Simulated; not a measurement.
# Sn4Ge2Se6, revPBE: a self-consistent calculation at fixed positions

Program: an electronic-structure code (development build), plane waves with its own PAW datasets. The cell is a known structure type with other elements put in, at an estimated volume. It was generated, and needn't be a real material.

## Input

Lengths are in Å, energies in eV and positions fractional. Keys for the starting density, mixing and convergence are left out.

```yaml
crystal:
  lattice:
    - [7.21902, 0.0, 0.0]
    - [3.60951, -6.324307, 0.0]
    - [2.292135, 0.0, -6.845695]
  atoms:
    - { symbol: Sn, position: [0.91333, 0.17314, 0.50006] }
    - { symbol: Sn, position: [0.08647, 0.82686, 6.0e-05] }
    - { symbol: Sn, position: [0.26812, 0.49354, 0.49537] }
    - { symbol: Sn, position: [0.76166, 0.50646, 0.99537] }
    - { symbol: Ge, position: [0.61403, 0.82826, 0.47698] }
    - { symbol: Ge, position: [0.44229, 0.17174, 0.97698] }
    - { symbol: Se, position: [0.3054, 0.1622, 0.35999] }
    - { symbol: Se, position: [0.4676, 0.8378, 0.85999] }
    - { symbol: Se, position: [0.63438, 0.50884, 0.36828] }
    - { symbol: Se, position: [0.14322, 0.49116, 0.86828] }
    - { symbol: Se, position: [0.9764, 0.8315, 0.37532] }
    - { symbol: Se, position: [0.8079, 0.1685, 0.87532] }
kpoints:
  mp_grid: { grid: [3, 3, 3], shift: [0.0, 0.0, 0.0] }
magnetization:
  spin_polarized: false
scf:
  occupations: { method: cold, width: 0.0334 }
  lower_state_search: "off"
hamiltonian:
  pseudopotentials: { kind: paw }
  xc: revpbe
basis:
  ecutwfc: 420
```

## Result

- Free energy: -65554.6946 eV per cell, -5462.8912 eV per atom (its zero depends on the PAW datasets)
- Energy extrapolated to zero smearing: -65554.6944 eV per cell
- Valence electrons: 180
- k-points at the start of the run: 10
- Spin: not polarised

Electrons near each atom are the smooth valence density's integral over a sphere (radii in Å: Sn 1.40, Ge 1.40, Se 1.40). The spheres may overlap, only waves up to 11 Å⁻¹ are summed, and the values aren't ionic charges.

| Atom | Electrons |
|---|---|
| Sn 1 | 12.41 |
| Sn 2 | 12.41 |
| Sn 3 | 12.44 |
| Sn 4 | 12.44 |
| Ge 5 | 12.87 |
| Ge 6 | 12.87 |
| Se 7 | 15.16 |
| Se 8 | 15.16 |
| Se 9 | 15.30 |
| Se 10 | 15.30 |
| Se 11 | 15.30 |
| Se 12 | 15.30 |

Long-wave Fourier components of the smooth valence density, as its integral over the cell times exp(-iG·r), in electrons:

| h k l | d, Å | Re | Im |
|---|---|---|---|
| 0 1 0 | 6.324 | -0.49 | 0.00 |
| 1 0 0 | 6.020 | -1.52 | 2.43 |
| 1 1 0 | 6.020 | -1.52 | 2.43 |
| 1 0 1 | 5.317 | 1.29 | -1.50 |
| 1 1 1 | 5.317 | -1.29 | 1.50 |
| 0 1 1 | 4.645 | 2.94 | -3.33 |
| 0 1 -1 | 4.645 | -2.94 | -3.33 |
| 1 0 -1 | 4.001 | -0.98 | -1.48 |
| 1 1 -1 | 4.001 | 0.98 | 1.48 |
| 1 2 0 | 3.590 | 1.42 | 0.08 |
| 1 -1 0 | 3.590 | 1.42 | 0.08 |
| 0 0 2 | 3.423 | 49.4 | 77.1 |
| 2 1 0 | 3.423 | 67.5 | 59.1 |
| 1 2 1 | 3.422 | 72.2 | 53.3 |

This state isn't known to be the ground state.
